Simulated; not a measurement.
# Zn2Br4, PBE: a self-consistent calculation at fixed positions

Program: an electronic-structure code (development build), plane waves with its own PAW datasets. The cell is strained, with displaced atoms. It was generated, and needn't be a real material.

## Input

Lengths are in Å, energies in eV and positions fractional. Keys for the starting density, mixing and convergence are left out.

```yaml
crystal:
  lattice:
    - [5.773083, 3.391103, -0.035958]
    - [-1.951931, 3.438856, 0.075807]
    - [-0.075218, -2.19658, 5.96389]
  atoms:
    - { symbol: Zn, position: [0.993345, 0.018952, 0.023315] }
    - { symbol: Zn, position: [0.472975, 0.564397, 0.003883] }
    - { symbol: Br, position: [0.133102, 0.390739, 0.767099] }
    - { symbol: Br, position: [0.611334, 0.854592, 0.774571] }
    - { symbol: Br, position: [0.403647, 0.145011, 0.269374] }
    - { symbol: Br, position: [0.868098, 0.662044, 0.2405] }
kpoints:
  mp_grid: { grid: [3, 5, 3], shift: [0.5, 0.0, 0.0] }
magnetization:
  spin_polarized: false
scf:
  occupations: { method: methfessel_paxton, width: 0.0535 }
  lower_state_search: "off"
hamiltonian:
  pseudopotentials: { kind: paw }
  xc: pbe
basis:
  ecutwfc: 420
```

## Result

- Free energy: -17775.2403 eV per cell, -2962.5401 eV per atom (its zero depends on the PAW datasets)
- Energy extrapolated to zero smearing: -17775.2403 eV per cell
- Valence electrons: 52
- k-points at the start of the run: 23
- Spin: not polarised

Electrons near each atom are the smooth valence density's integral over a sphere (radii in Å: Zn 1.40, Br 1.40). The spheres may overlap, only waves up to 11 Å⁻¹ are summed, and the values aren't ionic charges.

| Atom | Electrons |
|---|---|
| Zn 1 | 10.89 |
| Zn 2 | 11.12 |
| Br 3 | 6.07 |
| Br 4 | 6.11 |
| Br 5 | 6.06 |
| Br 6 | 6.08 |

Long-wave Fourier components of the smooth valence density, as its integral over the cell times exp(-iG·r), in electrons:

| h k l | d, Å | Re | Im |
|---|---|---|---|
| 1 0 0 | 6.568 | -1.31 | -0.97 |
| 0 0 1 | 5.992 | 22.3 | -1.85 |
| 1 0 -1 | 4.928 | -0.88 | 0.37 |
| 1 0 1 | 4.053 | 1.56 | -1.60 |
| 0 1 0 | 3.797 | 0.39 | 3.50 |
| 0 1 -1 | 3.709 | 0.63 | 5.47 |
| 1 1 -1 | 3.348 | 14.8 | -1.30 |
| 1 -1 0 | 3.346 | 16.8 | 6.31 |
| 2 0 0 | 3.284 | 18.0 | 3.48 |
| 1 1 0 | 3.232 | 4.34 | -1.31 |
| 2 0 -1 | 3.148 | 4.16 | 4.68 |
| 1 -1 1 | 3.124 | 3.83 | 4.95 |
| 0 0 2 | 2.996 | 5.41 | -1.02 |
| 1 0 -2 | 2.950 | -0.24 | 1.77 |

This state isn't known to be the ground state.
